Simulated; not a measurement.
# K2IrO2, HSE06: a self-consistent calculation at fixed positions

Program: an electronic-structure code (development build), plane waves with its own PAW datasets. The cell is a known structure type with other elements put in, at an estimated volume. It was generated, and needn't be a real material.

## Input

Lengths are in Å, energies in eV and positions fractional. Keys for the starting density, mixing and convergence are left out.

```yaml
crystal:
  lattice:
    - [0.0, 4.026069, 0.0]
    - [4.026069, 0.0, 0.0]
    - [2.013035, 2.013035, -6.538187]
  atoms:
    - { symbol: K, position: [0.6574, 0.6574, 0.6852] }
    - { symbol: K, position: [0.3426, 0.3426, 0.3148] }
    - { symbol: Ir, position: [0.0, 0.0, 0.0], spin: 1.0 }
    - { symbol: O, position: [0.8686, 0.8686, 0.2628] }
    - { symbol: O, position: [0.1314, 0.1314, 0.7372] }
kpoints:
  mp_grid: { grid: [5, 5, 3], shift: [0, 0, 0] }
magnetization:
  spin_polarized: true
scf:
  occupations: { method: fermi_dirac }
hamiltonian:
  pseudopotentials: { kind: paw }
  xc: hse06
basis:
  ecutwfc: 420
```

## Result

- Free energy: -16148.0921 eV per cell, -3229.6184 eV per atom (its zero depends on the PAW datasets)
- Energy extrapolated to zero smearing: -16148.0920 eV per cell
- Valence electrons: 47
- k-points at the start of the run: 24
- Spin: collinear
- Total spin moment of the cell: about 1.0 μB

Electrons near each atom are the smooth valence density's integral over a sphere (radii in Å: K 1.40, Ir 1.40, O 0.95). The spheres may overlap, only waves up to 11 Å⁻¹ are summed, and the values aren't ionic charges. The spin moments are the program's own, from other spheres that don't overlap.

| Atom | Electrons | Spin moment, μB |
|---|---|---|
| K 1 | 7.85 | 0.00 |
| K 2 | 7.85 | 0.00 |
| Ir 3 | 17.00 | 0.37 |
| O 4 | 5.82 | 0.14 |
| O 5 | 5.82 | 0.14 |

Long-wave Fourier components of the smooth valence density, as its integral over the cell times exp(-iG·r), in electrons:

| h k l | d, Å | Re | Im |
|---|---|---|---|
| 0 0 1 | 6.538 | 8.19 | 0.00 |
| 0 1 1 | 3.848 | 12.2 | 0.00 |
| 1 0 1 | 3.848 | 12.2 | 0.00 |
| 0 1 0 | 3.848 | 12.2 | 0.00 |
| 1 0 0 | 3.848 | 12.2 | 0.00 |
| 0 0 2 | 3.269 | -5.91 | 0.00 |
| 0 1 2 | 2.958 | 12.5 | 0.00 |
| 0 1 -1 | 2.958 | 12.5 | 0.00 |
| 1 0 2 | 2.958 | 12.5 | 0.00 |
| 1 0 -1 | 2.958 | 12.5 | 0.00 |
| 1 -1 0 | 2.847 | 27.3 | 0.00 |
| 1 1 1 | 2.847 | 27.6 | 0.00 |
| 1 1 0 | 2.610 | 4.09 | 0.00 |
| 1 1 2 | 2.610 | 4.09 | 0.00 |

This state isn't known to be the ground state.
